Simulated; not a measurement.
# Zn2Ni2Cu4, LDA: a self-consistent calculation at fixed positions

Program: an electronic-structure code (development build), plane waves with its own PAW datasets. The cell is strained, with displaced atoms. It was generated, and needn't be a real material.

## Input

Lengths are in Å, energies in eV and positions fractional. Keys for the starting density, mixing and convergence are left out.

```yaml
crystal:
  lattice:
    - [7.399314, -0.054707, 0.023227]
    - [-0.027353, 3.683687, -0.002066]
    - [0.011613, -0.002066, 3.657009]
  atoms:
    - { symbol: Zn, position: [0.257514, 0.522277, 0.982405] }
    - { symbol: Zn, position: [0.753202, 0.508545, 0.98555] }
    - { symbol: Ni, position: [0.9977, 0.986413, 0.028387] }
    - { symbol: Ni, position: [0.502195, 0.005539, 0.998192] }
    - { symbol: Cu, position: [0.003532, 0.506222, 0.479337] }
    - { symbol: Cu, position: [0.490339, 0.495106, 0.483496] }
    - { symbol: Cu, position: [0.244888, 0.993987, 0.502701] }
    - { symbol: Cu, position: [0.760462, 0.003528, 0.498868] }
kpoints:
  mp_grid: { grid: [3, 5, 5], shift: [0.0, 0.5, 0.0] }
magnetization:
  spin_polarized: false
scf:
  occupations: { method: fermi_dirac, width: 0.0252 }
  lower_state_search: "off"
hamiltonian:
  pseudopotentials: { kind: paw }
  xc: lda
basis:
  ecutwfc: 420
```

## Result

- Free energy: -44262.4159 eV per cell, -5532.8020 eV per atom (its zero depends on the PAW datasets)
- Energy extrapolated to zero smearing: -44262.4138 eV per cell
- Valence electrons: 136
- k-points at the start of the run: 38
- Spin: not polarised

Electrons near each atom are the smooth valence density's integral over a sphere (radii in Å: Zn 1.40, Ni 1.38, Cu 1.40). The spheres may overlap, only waves up to 11 Å⁻¹ are summed, and the values aren't ionic charges.

| Atom | Electrons |
|---|---|
| Zn 1 | 11.58 |
| Zn 2 | 11.53 |
| Ni 3 | 17.72 |
| Ni 4 | 17.65 |
| Cu 5 | 18.77 |
| Cu 6 | 18.72 |
| Cu 7 | 18.76 |
| Cu 8 | 18.73 |

Long-wave Fourier components of the smooth valence density, as the integral over the cell of the density times exp(-iG·r), in electrons:

| h k l | d, Å | Re | Im |
|---|---|---|---|
| 1 0 0 | 7.399 | 1.49 | -1.03 |
| 2 0 0 | 3.699 | 11.2 | 3.57 |
| 0 1 0 | 3.683 | 11.1 | 2.95 |
| 0 0 1 | 3.657 | -14.9 | -4.11 |
| 1 -1 0 | 3.317 | 0.01 | -1.17 |
| 1 0 1 | 3.287 | -1.49 | -1.42 |
| 1 1 0 | 3.278 | 3.30 | 4.28 |
| 1 0 -1 | 3.270 | -2.35 | 4.81 |
| 2 -1 0 | 2.630 | -13.4 | -0.20 |
| 2 0 1 | 2.609 | 9.87 | -7.85 |
| 0 1 -1 | 2.596 | 9.38 | 2.14 |
| 0 1 1 | 2.594 | 9.48 | 1.44 |
| 2 0 -1 | 2.592 | 9.68 | 6.03 |
| 2 1 0 | 2.591 | -13.4 | -2.10 |

This state isn't known to be the ground state. Spin polarisation was switched off, and a magnetic state may lie much lower.
